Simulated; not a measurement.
# Mn2H4S8, r2SCAN: a self-consistent calculation at fixed positions

Program: an electronic-structure code (development build), plane waves with its own PAW datasets. The cell is a known structure type with other elements put in, at an estimated volume. It was generated, and needn't be a real material.

## Input

Lengths are in Å, energies in eV and positions fractional. Keys for the starting density, mixing and convergence are left out.

```yaml
crystal:
  lattice:
    - [0.0, 4.86956927, 4.86956927]
    - [4.86956927, 0.0, 4.86956927]
    - [4.86956927, 4.86956927, 0.0]
  atoms:
    - { symbol: Mn, position: [0.0, 0.0, 0.0] }
    - { symbol: Mn, position: [0.25, 0.25, 0.25] }
    - { symbol: H, position: [0.625, 0.625, 0.625] }
    - { symbol: H, position: [0.125, 0.625, 0.625] }
    - { symbol: H, position: [0.625, 0.625, 0.125] }
    - { symbol: H, position: [0.625, 0.125, 0.625] }
    - { symbol: S, position: [0.3863, 0.3863, 0.3863] }
    - { symbol: S, position: [0.4089, 0.8637, 0.8637] }
    - { symbol: S, position: [0.3863, 0.3863, 0.8411] }
    - { symbol: S, position: [0.8637, 0.4089, 0.8637] }
    - { symbol: S, position: [0.8411, 0.3863, 0.3863] }
    - { symbol: S, position: [0.8637, 0.8637, 0.8637] }
    - { symbol: S, position: [0.3863, 0.8411, 0.3863] }
    - { symbol: S, position: [0.8637, 0.8637, 0.4089] }
kpoints:
  mp_grid: { grid: [3, 3, 3], shift: [0.0, 0.0, 0.0] }
magnetization:
  spin_polarized: false
scf:
  occupations: { method: fermi_dirac }
  lower_state_search: "off"
hamiltonian:
  pseudopotentials: { kind: paw }
  xc: r2scan
basis:
  ecutwfc: 500
```

## Result

- Free energy: -15106.0431 eV per cell, -1079.0031 eV per atom (its zero depends on the PAW datasets)
- Energy extrapolated to zero smearing: -15105.8953 eV per cell
- Valence electrons: 82
- k-points at the start of the run: 4
- Spin: not polarised

Electrons near each atom are the smooth valence density's integral over a sphere (radii in Å: Mn 1.40, H 0.66, S 1.32). The spheres may overlap, only waves up to 11 Å⁻¹ are summed, and the values aren't ionic charges.

| Atom | Electrons |
|---|---|
| Mn 1 | 14.49 |
| Mn 2 | 14.49 |
| H 3 | 0.39 |
| H 4 | 0.39 |
| H 5 | 0.39 |
| H 6 | 0.39 |
| S 7 | 5.04 |
| S 8 | 5.04 |
| S 9 | 5.04 |
| S 10 | 5.04 |
| S 11 | 5.04 |
| S 12 | 5.04 |
| S 13 | 5.04 |
| S 14 | 5.04 |

Long-wave Fourier components of the smooth valence density, as its integral over the cell times exp(-iG·r), in electrons:

| h k l | d, Å | Re | Im |
|---|---|---|---|
| 0 0 1 | 5.623 | 9.26 | -9.26 |
| 0 1 0 | 5.623 | 9.26 | -9.26 |
| 1 0 0 | 5.623 | 9.26 | -9.26 |
| 1 1 1 | 5.623 | 9.26 | 9.26 |
| 0 1 -1 | 3.443 | 22.6 | 0.00 |
| 1 0 -1 | 3.443 | 22.6 | 0.00 |
| 1 1 2 | 3.443 | 22.6 | 0.00 |
| 1 2 1 | 3.443 | 22.6 | 0.00 |
| 1 -1 0 | 3.443 | 22.6 | 0.00 |
| 2 1 1 | 3.443 | 22.6 | 0.00 |
| 0 1 2 | 2.937 | 10.5 | 10.5 |
| 0 2 1 | 2.937 | 10.5 | 10.5 |
| 1 0 2 | 2.937 | 10.5 | 10.5 |
| 1 1 -1 | 2.937 | 10.5 | -10.5 |

This state isn't known to be the ground state.
